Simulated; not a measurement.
# Al2HgSe4, r2SCAN: a self-consistent calculation at fixed positions

Program: an electronic-structure code (development build), plane waves with its own PAW datasets. The cell matches entry 1537368 of the Crystallography Open Database, at 1.037 times its volume per atom.

## Input

Lengths are in Å, energies in eV and positions fractional. Keys for the starting density, mixing and convergence are left out.

```yaml
crystal:
  lattice:
    - [0.0, 5.777584, 0.0]
    - [5.777584, 0.0, 0.0]
    - [2.888792, 2.888792, -5.435463]
  atoms:
    - { symbol: Al, position: [0.75, 0.25, 0.5] }
    - { symbol: Hg, position: [0.0, 0.0, 0.0] }
    - { symbol: Se, position: [0.403, 0.413, 0.724] }
    - { symbol: Se, position: [0.587, 0.127, 0.276] }
    - { symbol: Se, position: [0.873, 0.863, 0.724] }
    - { symbol: Se, position: [0.137, 0.597, 0.276] }
    - { symbol: Al, position: [0.5, 0.5, 0.0] }
kpoints:
  mp_grid: { grid: [4, 4, 4], shift: [0.0, 0.0, 0.0] }
magnetization:
  spin_polarized: false
scf:
  occupations: { method: fermi_dirac }
  lower_state_search: "off"
hamiltonian:
  pseudopotentials: { kind: paw }
  xc: r2scan
basis:
  ecutwfc: 500
```

## Result

- Free energy: -36826.9408 eV per cell, -5260.9915 eV per atom (its zero depends on the PAW datasets)
- Energy extrapolated to zero smearing: -36826.9408 eV per cell
- Valence electrons: 90
- k-points at the start of the run: 14
- Spin: not polarised

Electrons near each atom are the smooth valence density's integral over a sphere (radii in Å: Al 1.40, Hg 1.40, Se 1.40). The spheres may overlap, only waves up to 11 Å⁻¹ are summed, and the values aren't ionic charges.

| Atom | Electrons |
|---|---|
| Al 1 | 2.17 |
| Hg 2 | 18.59 |
| Se 3 | 15.16 |
| Se 4 | 15.16 |
| Se 5 | 15.16 |
| Se 6 | 15.16 |
| Al 7 | 2.21 |

Long-wave Fourier components of the smooth valence density, as its integral over the cell times exp(-iG·r), in electrons:

| h k l | d, Å | Re | Im |
|---|---|---|---|
| 0 0 1 | 5.436 | 7.86 | 0.00 |
| 0 1 0 | 5.102 | 10.6 | -0.21 |
| 0 1 1 | 5.102 | 10.6 | 0.21 |
| 1 0 0 | 5.102 | 10.6 | 0.21 |
| 1 0 1 | 5.102 | 10.6 | -0.21 |
| 1 1 1 | 4.085 | 15.9 | 0.00 |
| 1 -1 0 | 4.085 | 15.9 | 0.00 |
| 1 1 0 | 3.266 | 14.5 | 44.7 |
| 1 1 2 | 3.266 | 14.5 | -44.7 |
| 1 -1 1 | 3.266 | 14.5 | 44.7 |
| 1 -1 -1 | 3.266 | 14.5 | -44.7 |
| 0 1 2 | 3.070 | 17.1 | -1.05 |
| 0 1 -1 | 3.070 | 17.1 | 1.05 |
| 1 0 2 | 3.070 | 17.1 | 1.05 |

This state isn't known to be the ground state.
